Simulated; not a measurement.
# Ta6Sb2, PBE: a self-consistent calculation at fixed positions

Program: an electronic-structure code (development build), plane waves with its own PAW datasets. The cell matches entry 1538657 of the Crystallography Open Database, at 1.033 times its volume per atom.

## Input

Lengths are in Å, energies in eV and positions fractional. Keys for the starting density, mixing and convergence are left out.

```yaml
crystal:
  lattice:
    - [5.322118, 0.0, 0.0]
    - [0.0, 5.322118, 0.0]
    - [0.0, 0.0, 5.322118]
  atoms:
    - { symbol: Ta, position: [0.25, 0.0, 0.5] }
    - { symbol: Ta, position: [0.5, 0.75, 0.0] }
    - { symbol: Ta, position: [0.75, 0.0, 0.5] }
    - { symbol: Ta, position: [0.5, 0.25, 0.0] }
    - { symbol: Ta, position: [0.0, 0.5, 0.75] }
    - { symbol: Ta, position: [0.0, 0.5, 0.25] }
    - { symbol: Sb, position: [0.0, 0.0, 0.0] }
    - { symbol: Sb, position: [0.5, 0.5, 0.5] }
kpoints:
  mp_grid: { grid: [4, 4, 4], shift: [0.0, 0.0, 0.0] }
magnetization:
  spin_polarized: false
scf:
  occupations: { method: gaussian, width: 0.0647 }
  lower_state_search: "off"
hamiltonian:
  pseudopotentials: { kind: paw }
  xc: pbe
basis:
  ecutwfc: 420
```

## Result

- Free energy: -72563.2650 eV per cell, -9070.4081 eV per atom (its zero depends on the PAW datasets)
- Energy extrapolated to zero smearing: -72563.2631 eV per cell
- Valence electrons: 108
- k-points at the start of the run: 10
- Spin: not polarised

Electrons near each atom are the smooth valence density's integral over a sphere (radii in Å: Ta 1.40, Sb 1.40). The spheres may overlap, only waves up to 11 Å⁻¹ are summed, and the values aren't ionic charges.

| Atom | Electrons |
|---|---|
| Ta 1 | 11.29 |
| Ta 2 | 11.29 |
| Ta 3 | 11.29 |
| Ta 4 | 11.29 |
| Ta 5 | 11.29 |
| Ta 6 | 11.29 |
| Sb 7 | 13.37 |
| Sb 8 | 13.37 |

Long-wave Fourier components of the smooth valence density, as its integral over the cell times exp(-iG·r), in electrons:

| h k l | d, Å | Re | Im |
|---|---|---|---|
| 0 1 1 | 3.763 | 4.25 | 0.00 |
| 0 1 -1 | 3.763 | 4.25 | 0.00 |
| 1 0 1 | 3.763 | 4.25 | 0.00 |
| 1 0 -1 | 3.763 | 4.25 | 0.00 |
| 1 1 0 | 3.763 | 4.25 | 0.00 |
| 1 -1 0 | 3.763 | 4.25 | 0.00 |
| 0 0 2 | 2.661 | 27.4 | 0.00 |
| 0 2 0 | 2.661 | 27.4 | 0.00 |
| 2 0 0 | 2.661 | 27.4 | 0.00 |
| 0 1 2 | 2.380 | 18.7 | 0.00 |
| 0 1 -2 | 2.380 | 18.7 | 0.00 |
| 0 2 1 | 2.380 | -18.7 | 0.00 |
| 0 2 -1 | 2.380 | -18.7 | 0.00 |
| 1 0 2 | 2.380 | -18.7 | 0.00 |

This state isn't known to be the ground state.
